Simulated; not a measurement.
# Br2Zn4, a composed functional: a self-consistent calculation at fixed positions

Program: an electronic-structure code (development build), plane waves with its own PAW datasets. The cell is a known structure type with other elements put in, at an estimated volume. It was generated, and needn't be a real material.

## Input

Lengths are in Å, energies in eV and positions fractional. Keys for the starting density, mixing and convergence are left out.

```yaml
crystal:
  lattice:
    - [0.0, 0.0, 5.14566]
    - [3.33549, -3.33549, 2.57283]
    - [3.33549, 3.33549, -2.57283]
  atoms:
    - { symbol: Br, position: [0.25, 0.0, 0.0] }
    - { symbol: Br, position: [0.75, 0.0, 0.0] }
    - { symbol: Zn, position: [0.66, 0.5, 0.82] }
    - { symbol: Zn, position: [0.16, 0.18, 0.5] }
    - { symbol: Zn, position: [0.34, 0.5, 0.18] }
    - { symbol: Zn, position: [0.84, 0.82, 0.5] }
kpoints:
  mp_grid: { grid: [5, 4, 4], shift: [0.5, 0.0, 0.0] }
magnetization:
  spin_polarized: false
scf:
  occupations: { method: fermi_dirac }
  lower_state_search: "off"
hamiltonian:
  pseudopotentials: { kind: paw }
  xc:
    exchange: { pbe: { weight: 1.0, kappa: 1.002, mu: 0.238 } }
    correlation: pbe
basis:
  ecutwfc: 420
```

## Result

- Free energy: -18904.9856 eV per cell, -3150.8309 eV per atom (its zero depends on the PAW datasets)
- Energy extrapolated to zero smearing: -18904.9470 eV per cell
- Valence electrons: 62
- k-points at the start of the run: 27
- Spin: not polarised

Electrons near each atom are the smooth valence density's integral over a sphere (radii in Å: Br 1.40, Zn 1.40). The spheres may overlap, only waves up to 11 Å⁻¹ are summed, and the values aren't ionic charges.

| Atom | Electrons |
|---|---|
| Br 1 | 6.21 |
| Br 2 | 6.21 |
| Zn 3 | 11.00 |
| Zn 4 | 11.00 |
| Zn 5 | 11.00 |
| Zn 6 | 11.00 |

Long-wave Fourier components of the smooth valence density, as its integral over the cell times exp(-iG·r), in electrons:

| h k l | d, Å | Re | Im |
|---|---|---|---|
| 0 0 1 | 4.717 | -2.17 | 0.00 |
| 0 1 0 | 4.717 | -2.17 | 0.00 |
| 0 1 1 | 3.336 | -8.42 | 0.00 |
| 0 1 -1 | 3.336 | -8.42 | 0.00 |
| 1 0 1 | 2.581 | -23.5 | 0.00 |
| 1 0 -2 | 2.581 | 23.5 | 0.00 |
| 1 1 1 | 2.581 | 23.5 | 0.00 |
| 1 1 -2 | 2.581 | -23.5 | 0.00 |
| 1 2 0 | 2.581 | -23.5 | 0.00 |
| 1 2 -1 | 2.581 | 23.5 | 0.00 |
| 1 -1 0 | 2.581 | 23.5 | 0.00 |
| 1 -1 -1 | 2.581 | -23.5 | 0.00 |
| 2 1 -1 | 2.573 | 26.6 | 0.00 |
| 0 0 2 | 2.358 | 8.47 | 0.00 |

This state isn't known to be the ground state.
